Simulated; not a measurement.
# As3Al12, PBE: a self-consistent calculation at fixed positions

Program: an electronic-structure code (development build), plane waves with its own PAW datasets. The cell is a known structure type with other elements put in, then strained and with its atoms displaced. It was generated, and needn't be a real material.

## Input

Lengths are in Å, energies in eV and positions fractional. Keys for the starting density, mixing and convergence are left out.

```yaml
crystal:
  lattice:
    - [5.39409, 0.019534, 0.011258]
    - [2.664069, -9.063985, -0.044778]
    - [0.950003, -0.025627, -5.1886]
  atoms:
    - { symbol: As, position: [0.280035, 0.252861, 0.209204] }
    - { symbol: As, position: [0.544757, 0.708821, 0.224196] }
    - { symbol: Al, position: [0.28129, 0.989302, 0.038523] }
    - { symbol: As, position: [0.790557, 0.020699, 0.780255] }
    - { symbol: Al, position: [0.627453, 0.983475, 0.433378] }
    - { symbol: Al, position: [0.885178, 0.207744, 0.106673] }
    - { symbol: Al, position: [0.028076, 0.77261, 0.067043] }
    - { symbol: Al, position: [0.44589, 0.248774, 0.699005] }
    - { symbol: Al, position: [0.649954, 0.781261, 0.663402] }
    - { symbol: Al, position: [0.037851, 0.130963, 0.559358] }
    - { symbol: Al, position: [0.195045, 0.82587, 0.567206] }
    - { symbol: Al, position: [0.810824, 0.473086, 0.444754] }
    - { symbol: Al, position: [0.339687, 0.506718, 0.442817] }
    - { symbol: Al, position: [0.995938, 0.485177, 0.882897] }
    - { symbol: Al, position: [0.484919, 0.506814, 0.977747] }
kpoints:
  mp_grid: { grid: [4, 2, 4], shift: [0.0, 0.0, 0.0] }
magnetization:
  spin_polarized: false
scf:
  occupations: { method: fermi_dirac }
  lower_state_search: "off"
hamiltonian:
  pseudopotentials: { kind: paw }
  xc: pbe
basis:
  ecutwfc: 420
```

## Result

- Free energy: -21011.6017 eV per cell, -1400.7734 eV per atom (its zero depends on the PAW datasets)
- Energy extrapolated to zero smearing: -21011.4916 eV per cell
- Valence electrons: 81
- k-points at the start of the run: 20
- Spin: not polarised

Electrons near each atom are the smooth valence density's integral over a sphere (radii in Å: As 1.40, Al 1.40). The spheres may overlap, only waves up to 11 Å⁻¹ are summed, and the values aren't ionic charges.

| Atom | Electrons |
|---|---|
| As 1 | 14.23 |
| As 2 | 14.34 |
| Al 3 | 2.09 |
| As 4 | 14.68 |
| Al 5 | 2.44 |
| Al 6 | 2.17 |
| Al 7 | 1.98 |
| Al 8 | 2.12 |
| Al 9 | 2.31 |
| Al 10 | 2.61 |
| Al 11 | 2.28 |
| Al 12 | 2.09 |
| Al 13 | 2.28 |
| Al 14 | 2.06 |
| Al 15 | 2.19 |

Long-wave Fourier components of the smooth valence density, as its integral over the cell times exp(-iG·r), in electrons:

| h k l | d, Å | Re | Im |
|---|---|---|---|
| 0 1 0 | 9.073 | 9.60 | -1.92 |
| 0 0 1 | 5.190 | 5.83 | -10.7 |
| 1 0 0 | 5.107 | -10.7 | 2.56 |
| 1 1 0 | 5.082 | -6.50 | 0.55 |
| 0 2 0 | 4.537 | -8.80 | -7.83 |
| 0 1 1 | 4.527 | 2.01 | 13.1 |
| 0 1 -1 | 4.484 | -0.42 | -16.4 |
| 1 -1 0 | 4.008 | 18.9 | 19.3 |
| 1 1 1 | 3.994 | -21.3 | 14.5 |
| 1 0 1 | 3.991 | -18.8 | 14.1 |
| 1 2 0 | 3.972 | 18.2 | 22.8 |
| 0 2 1 | 3.435 | -5.00 | 27.2 |
| 0 2 -1 | 3.397 | 0.06 | -30.5 |
| 1 2 1 | 3.393 | 6.17 | -1.31 |

This state isn't known to be the ground state.
